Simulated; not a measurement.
# Ga6Fe10, PBE: a self-consistent calculation at fixed positions

Program: an electronic-structure code (development build), plane waves with its own PAW datasets. The cell is a known structure type with other elements put in, at an estimated volume. It was generated, and needn't be a real material.

## Input

Lengths are in Å, energies in eV and positions fractional. Keys for the starting density, mixing and convergence are left out.

```yaml
crystal:
  lattice:
    - [0.0, 0.0, 4.680116]
    - [4.639278, -4.639278, 2.340058]
    - [4.639278, 4.639278, -2.340058]
  atoms:
    - { symbol: Ga, position: [0.25, 0.0, 0.0] }
    - { symbol: Ga, position: [0.75, 0.0, 0.0] }
    - { symbol: Ga, position: [0.67, 0.5, 0.84] }
    - { symbol: Ga, position: [0.17, 0.16, 0.5] }
    - { symbol: Ga, position: [0.33, 0.5, 0.16] }
    - { symbol: Ga, position: [0.83, 0.84, 0.5] }
    - { symbol: Fe, position: [0.223, 0.851, 0.297], spin: 4.0 }
    - { symbol: Fe, position: [0.074, 0.703, 0.851], spin: 4.0 }
    - { symbol: Fe, position: [0.777, 0.149, 0.703], spin: 4.0 }
    - { symbol: Fe, position: [0.926, 0.297, 0.149], spin: 4.0 }
    - { symbol: Fe, position: [0.277, 0.297, 0.851], spin: 4.0 }
    - { symbol: Fe, position: [0.426, 0.851, 0.703], spin: 4.0 }
    - { symbol: Fe, position: [0.723, 0.703, 0.149], spin: 4.0 }
    - { symbol: Fe, position: [0.574, 0.149, 0.297], spin: 4.0 }
    - { symbol: Fe, position: [0.75, 0.5, 0.5], spin: 4.0 }
    - { symbol: Fe, position: [0.25, 0.5, 0.5], spin: 4.0 }
kpoints:
  mp_grid: { grid: [4, 3, 3], shift: [0.5, 0.0, 0.0] }
magnetization:
  spin_polarized: true
scf:
  occupations: { method: fermi_dirac }
hamiltonian:
  pseudopotentials: { kind: paw }
  xc: pbe
basis:
  ecutwfc: 420
```

## Result

- Free energy: -67503.7308 eV per cell, -4218.9832 eV per atom (its zero depends on the PAW datasets)
- Energy extrapolated to zero smearing: -67503.5409 eV per cell
- Valence electrons: 238
- k-points at the start of the run: 12
- Spin: collinear

Electrons near each atom are the smooth valence density's integral over a sphere (radii in Å: Ga 1.40, Fe 1.40). The spheres may overlap, only waves up to 11 Å⁻¹ are summed, and the values aren't ionic charges. The spin moments are the program's own, from other spheres that don't overlap.

| Atom | Electrons | Spin moment, μB |
|---|---|---|
| Ga 1 | 12.92 | -0.07 |
| Ga 2 | 12.92 | -0.07 |
| Ga 3 | 12.55 | -0.08 |
| Ga 4 | 12.55 | -0.08 |
| Ga 5 | 12.55 | -0.08 |
| Ga 6 | 12.55 | -0.08 |
| Fe 7 | 15.76 | 2.24 |
| Fe 8 | 15.76 | 2.23 |
| Fe 9 | 15.76 | 2.24 |
| Fe 10 | 15.76 | 2.23 |
| Fe 11 | 15.76 | 2.24 |
| Fe 12 | 15.76 | 2.23 |
| Fe 13 | 15.76 | 2.24 |
| Fe 14 | 15.76 | 2.23 |
| Fe 15 | 15.82 | 2.44 |
| Fe 16 | 15.82 | 2.44 |

Long-wave Fourier components of the smooth valence density, as its integral over the cell times exp(-iG·r), in electrons:

| h k l | d, Å | Re | Im |
|---|---|---|---|
| 0 0 1 | 6.561 | 0.98 | 0.00 |
| 0 1 0 | 6.561 | 0.98 | 0.00 |
| 0 1 1 | 4.639 | 6.97 | 0.00 |
| 0 1 -1 | 4.639 | 6.97 | 0.00 |
| 0 0 2 | 3.280 | -0.16 | 0.00 |
| 0 2 0 | 3.280 | -0.16 | 0.00 |
| 1 0 1 | 3.105 | 2.50 | 0.00 |
| 1 0 -2 | 3.105 | -2.50 | 0.00 |
| 1 1 1 | 3.105 | -2.50 | 0.00 |
| 1 1 -2 | 3.105 | 2.50 | 0.00 |
| 1 2 0 | 3.105 | 2.50 | 0.00 |
| 1 2 -1 | 3.105 | -2.50 | 0.00 |
| 1 -1 0 | 3.105 | -2.50 | 0.00 |
| 1 -1 -1 | 3.105 | 2.50 | 0.00 |

This state isn't known to be the ground state.
